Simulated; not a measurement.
# F8Al4Ca2, a composed functional: a self-consistent calculation at fixed positions

Program: an electronic-structure code (development build), plane waves with its own PAW datasets. The cell is a known structure type with other elements put in, at an estimated volume. It was generated, and needn't be a real material.

## Input

Lengths are in Å, energies in eV and positions fractional. Keys for the starting density, mixing and convergence are left out.

```yaml
crystal:
  lattice:
    - [5.779905, 0.0, 0.0]
    - [0.0, 3.914335, 0.0]
    - [-1.44585, 0.0, 7.196554]
  atoms:
    - { symbol: F, position: [0.6377, 0.25, 0.0746] }
    - { symbol: F, position: [0.3623, 0.75, 0.9254] }
    - { symbol: F, position: [0.1361, 0.25, 0.0713] }
    - { symbol: F, position: [0.8639, 0.75, 0.9287] }
    - { symbol: Al, position: [0.3434, 0.25, 0.8882] }
    - { symbol: Al, position: [0.6566, 0.75, 0.1118] }
    - { symbol: Ca, position: [0.7309, 0.25, 0.4273] }
    - { symbol: Ca, position: [0.2691, 0.75, 0.5727] }
    - { symbol: F, position: [0.5472, 0.25, 0.6968] }
    - { symbol: F, position: [0.4528, 0.75, 0.3032] }
    - { symbol: F, position: [0.0612, 0.25, 0.6934] }
    - { symbol: F, position: [0.9388, 0.75, 0.3066] }
    - { symbol: Al, position: [0.8454, 0.25, 0.871] }
    - { symbol: Al, position: [0.1546, 0.75, 0.129] }
kpoints:
  mp_grid: { grid: [3, 5, 3], shift: [0.5, 0.0, 0.5] }
magnetization:
  spin_polarized: false
scf:
  occupations: { method: gaussian, width: 0.0112 }
  lower_state_search: "off"
hamiltonian:
  pseudopotentials: { kind: paw }
  xc: { exchange: { b88: 0.36, pbe: 0.64 }, correlation: vwn5 }
basis:
  ecutwfc: 420
```

## Result

- Free energy: -12427.2972 eV per cell, -887.6641 eV per atom (its zero depends on the PAW datasets)
- Energy extrapolated to zero smearing: -12427.2968 eV per cell
- Valence electrons: 88
- k-points at the start of the run: 15
- Spin: not polarised

Electrons near each atom are the smooth valence density's integral over a sphere (radii in Å: F 0.96, Al 1.40, Ca 1.40). The spheres may overlap, only waves up to 11 Å⁻¹ are summed, and the values aren't ionic charges.

| Atom | Electrons |
|---|---|
| F 1 | 6.88 |
| F 2 | 6.88 |
| F 3 | 6.87 |
| F 4 | 6.87 |
| Al 5 | 3.21 |
| Al 6 | 3.21 |
| Ca 7 | 8.65 |
| Ca 8 | 8.65 |
| F 9 | 6.80 |
| F 10 | 6.80 |
| F 11 | 6.80 |
| F 12 | 6.80 |
| Al 13 | 2.94 |
| Al 14 | 2.94 |

Long-wave Fourier components of the smooth valence density, as its integral over the cell times exp(-iG·r), in electrons:

| h k l | d, Å | Re | Im |
|---|---|---|---|
| 0 0 1 | 7.197 | 5.29 | 0.00 |
| 1 0 0 | 5.667 | -2.19 | 0.00 |
| 1 0 -1 | 4.951 | -6.06 | 0.00 |
| 1 0 1 | 4.079 | 8.44 | 0.00 |
| 0 0 2 | 3.598 | 4.09 | 0.00 |
| 0 1 1 | 3.439 | 8.10 | 0.00 |
| 0 1 -1 | 3.439 | -8.10 | 0.00 |
| 1 0 -2 | 3.351 | 9.76 | 0.00 |
| 1 1 0 | 3.221 | 10.8 | 0.00 |
| 1 -1 0 | 3.221 | -10.8 | 0.00 |
| 1 1 -1 | 3.071 | -10.2 | 0.00 |
| 1 -1 -1 | 3.071 | 10.2 | 0.00 |
| 2 0 -1 | 2.833 | -0.23 | 0.00 |
| 2 0 0 | 2.833 | 1.84 | 0.00 |

This state isn't known to be the ground state.
